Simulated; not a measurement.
# Mg2Si, a composed functional: a self-consistent calculation at fixed positions

Program: an electronic-structure code (development build), plane waves with its own PAW datasets. The cell is a slab in vacuum. It was generated, and needn't be a real material.

## Input

Lengths are in Å, energies in eV and positions fractional. Keys for the starting density, mixing and convergence are left out.

```yaml
crystal:
  lattice:
    - [4.594372, 0.0, 0.0]
    - [-2.210599, 4.00132, 0.0]
    - [0.0, 0.0, 18.44230701]
  atoms:
    - { symbol: Mg, position: [0.473244, 0.51121, 0.53910322] }
    - { symbol: Mg, position: [0.122809, 0.855837, 0.46089679] }
    - { symbol: Si, position: [0.831334, 0.17021, 0.51489635] }
kpoints:
  mp_grid: { grid: [5, 5, 1], shift: [0.0, 0.0, 0.0] }
magnetization:
  spin_polarized: false
scf:
  occupations: { method: fermi_dirac }
  lower_state_search: "off"
hamiltonian:
  pseudopotentials: { kind: paw }
  xc: { exchange: { pbe: 0.79, b88: 0.21 }, correlation: lyp }
efield:
  axis: 3
  dipole_correction: true
basis:
  ecutwfc: 420
```

## Result

- Free energy: -4486.7035 eV per cell, -1495.5678 eV per atom (its zero depends on the PAW datasets)
- Energy extrapolated to zero smearing: -4486.7000 eV per cell
- Valence electrons: 24
- k-points at the start of the run: 13
- Spin: not polarised

Electrons near each atom are the smooth valence density's integral over a sphere (radii in Å: Mg 1.40, Si 1.40). The spheres may overlap, only waves up to 11 Å⁻¹ are summed, and the values aren't ionic charges.

| Atom | Electrons |
|---|---|
| Mg 1 | 8.90 |
| Mg 2 | 8.83 |
| Si 3 | 3.21 |

Long-wave Fourier components of the smooth valence density, as its integral over the cell times exp(-iG·r), in electrons:

| h k l | d, Å | Re | Im |
|---|---|---|---|
| 0 0 1 | 18.442 | -23.0 | 0.38 |
| 0 0 2 | 9.221 | 20.2 | -0.68 |
| 0 0 3 | 6.147 | -16.2 | 0.84 |
| 0 0 4 | 4.611 | 11.6 | -0.87 |
| 1 0 0 | 4.021 | -1.02 | -4.90 |
| 0 1 0 | 4.001 | -1.94 | 4.82 |
| 1 -1 0 | 3.947 | 5.69 | -4.10 |
| 1 0 1 | 3.929 | -0.14 | 1.66 |
| 1 0 -1 | 3.929 | 2.13 | 7.82 |
| 0 1 1 | 3.910 | 3.37 | -7.59 |
| 0 1 -1 | 3.910 | 0.40 | -1.76 |
| 1 -1 1 | 3.860 | -7.93 | 5.87 |
| 1 -1 -1 | 3.860 | -3.08 | 2.07 |
| 0 0 5 | 3.688 | -6.94 | 0.79 |

This state isn't known to be the ground state.
